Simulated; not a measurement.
# Mn2Cl4, PBE: a self-consistent calculation at fixed positions

Program: an electronic-structure code (development build), plane waves with its own PAW datasets. The cell is a known structure type with other elements put in, at an estimated volume. It was generated, and needn't be a real material.

## Input

Lengths are in Å, energies in eV and positions fractional. Keys for the starting density, mixing and convergence are left out.

```yaml
crystal:
  lattice:
    - [6.06166904, 0.0, 0.0]
    - [0.0, 6.06166904, 0.0]
    - [0.0, 0.0, 3.9846483]
  atoms:
    - { symbol: Mn, position: [0.0, 0.0, 0.0], spin: 5.0 }
    - { symbol: Mn, position: [0.5, 0.5, 0.5], spin: -5.0 }
    - { symbol: Cl, position: [0.304, 0.304, 0.0] }
    - { symbol: Cl, position: [0.696, 0.696, 0.0] }
    - { symbol: Cl, position: [0.804, 0.196, 0.5] }
    - { symbol: Cl, position: [0.196, 0.804, 0.5] }
kpoints:
  mp_grid: { grid: [3, 3, 5], shift: [0.0, 0.0, 0.5] }
magnetization:
  spin_polarized: true
scf:
  occupations: { method: gaussian, width: 0.0118 }
hamiltonian:
  pseudopotentials: { kind: paw }
  xc: pbe
basis:
  ecutwfc: 420
```

## Result

- Free energy: -12121.9057 eV per cell, -2020.3176 eV per atom (its zero depends on the PAW datasets)
- Energy extrapolated to zero smearing: -12121.9057 eV per cell
- Valence electrons: 58
- k-points at the start of the run: 12
- Spin: collinear
- Total spin moment of the cell: about 0.0 μB

Electrons near each atom are the smooth valence density's integral over a sphere (radii in Å: Mn 1.40, Cl 1.28). The spheres may overlap, only waves up to 11 Å⁻¹ are summed, and the values aren't ionic charges. The spin moments are the program's own, from other spheres that don't overlap.

| Atom | Electrons | Spin moment, μB |
|---|---|---|
| Mn 1 | 13.73 | 4.41 |
| Mn 2 | 13.73 | -4.41 |
| Cl 3 | 6.22 | -0.03 |
| Cl 4 | 6.22 | -0.03 |
| Cl 5 | 6.22 | 0.03 |
| Cl 6 | 6.22 | 0.03 |

Long-wave Fourier components of the smooth valence density, as its integral over the cell times exp(-iG·r), in electrons:

| h k l | d, Å | Re | Im |
|---|---|---|---|
| 1 1 0 | 4.286 | 26.2 | 0.00 |
| 1 -1 0 | 4.286 | 26.2 | 0.00 |
| 0 1 1 | 3.330 | 16.3 | 0.00 |
| 0 1 -1 | 3.330 | 16.3 | 0.00 |
| 1 0 1 | 3.330 | 16.3 | 0.00 |
| 1 0 -1 | 3.330 | 16.3 | 0.00 |
| 0 2 0 | 3.031 | 9.69 | 0.00 |
| 2 0 0 | 3.031 | 9.69 | 0.00 |
| 1 1 1 | 2.918 | -12.0 | 0.00 |
| 1 1 -1 | 2.918 | -12.0 | 0.00 |
| 1 -1 1 | 2.918 | 12.0 | 0.00 |
| 1 -1 -1 | 2.918 | 12.0 | 0.00 |
| 1 2 0 | 2.711 | 7.10 | 0.00 |
| 1 -2 0 | 2.711 | -7.10 | 0.00 |

This state isn't known to be the ground state.
